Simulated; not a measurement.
# V2N6Ca6, a composed functional: a self-consistent calculation at fixed positions

Program: an electronic-structure code (development build), plane waves with its own PAW datasets. The cell is a slab in vacuum. It was generated, and needn't be a real material.

## Input

Lengths are in Å, energies in eV and positions fractional. Keys for the starting density, mixing and convergence are left out.

```yaml
crystal:
  lattice:
    - [5.004135, 0.0, 0.0]
    - [0.03703, -6.9287, 0.0]
    - [0.0, 0.0, 17.409557]
  atoms:
    - { symbol: V, position: [0.749908, 0.306226, 0.023222] }
    - { symbol: V, position: [0.268853, 0.789352, 0.171005] }
    - { symbol: "N", position: [0.762436, 0.308666, 0.337004] }
    - { symbol: "N", position: [0.264325, 0.992716, 0.235063] }
    - { symbol: "N", position: [0.748057, 0.254873, 0.122066] }
    - { symbol: "N", position: [0.252312, 0.855707, 0.072959] }
    - { symbol: "N", position: [0.251846, 0.541453, 0.220207] }
    - { symbol: "N", position: [0.740773, 0.767418, 0.352603] }
    - { symbol: Ca, position: [0.279483, 0.293249, 0.324795] }
    - { symbol: Ca, position: [0.746342, 0.016189, 0.242777] }
    - { symbol: Ca, position: [0.248046, 0.791528, 0.34711] }
    - { symbol: Ca, position: [0.774586, 0.516534, 0.224895] }
    - { symbol: Ca, position: [0.751589, 0.869865, 0.068442] }
    - { symbol: Ca, position: [0.238518, 0.230276, 0.135354] }
kpoints:
  mp_grid: { grid: [4, 3, 1], shift: [0.0, 0.5, 0.0] }
magnetization:
  spin_polarized: false
scf:
  occupations: { method: fermi_dirac }
  lower_state_search: "off"
hamiltonian:
  pseudopotentials: { kind: paw }
  xc:
    exchange: { pbe: { weight: 1.0, kappa: 1.078, mu: 0.1929 } }
    correlation: lda
basis:
  ecutwfc: 420
```

## Result

- Free energy: -19198.3924 eV per cell, -1371.3137 eV per atom (its zero depends on the PAW datasets)
- Energy extrapolated to zero smearing: -19198.2197 eV per cell
- Valence electrons: 116
- k-points at the start of the run: 7
- Spin: not polarised

Electrons near each atom are the smooth valence density's integral over a sphere (radii in Å: V 1.40, N 1.02, Ca 1.40). The spheres may overlap, only waves up to 11 Å⁻¹ are summed, and the values aren't ionic charges.

| Atom | Electrons |
|---|---|
| V 1 | 12.34 |
| V 2 | 13.40 |
| N 3 | 4.54 |
| N 4 | 4.97 |
| N 5 | 4.90 |
| N 6 | 4.82 |
| N 7 | 4.82 |
| N 8 | 4.48 |
| Ca 9 | 8.50 |
| Ca 10 | 8.58 |
| Ca 11 | 8.49 |
| Ca 12 | 8.58 |
| Ca 13 | 8.46 |
| Ca 14 | 8.55 |

Long-wave Fourier components of the smooth valence density, as its integral over the cell times exp(-iG·r), in electrons:

| h k l | d, Å | Re | Im |
|---|---|---|---|
| 0 0 1 | 17.410 | 29.8 | -84.4 |
| 0 0 2 | 8.705 | -26.3 | -19.8 |
| 0 1 0 | 6.929 | 7.45 | -1.01 |
| 0 1 1 | 6.438 | 8.78 | -11.7 |
| 0 1 -1 | 6.438 | 1.20 | -1.26 |
| 0 0 3 | 5.803 | 8.69 | -3.28 |
| 0 1 2 | 5.421 | 0.44 | -14.3 |
| 0 1 -2 | 5.421 | 0.69 | -1.01 |
| 1 0 0 | 5.004 | -1.45 | 0.37 |
| 1 0 1 | 4.809 | -7.75 | 9.95 |
| 1 0 -1 | 4.809 | 8.51 | 7.37 |
| 0 1 3 | 4.449 | -3.03 | -14.4 |
| 0 1 -3 | 4.449 | -1.61 | -3.20 |
| 0 0 4 | 4.352 | -2.57 | -13.7 |

This state isn't known to be the ground state.
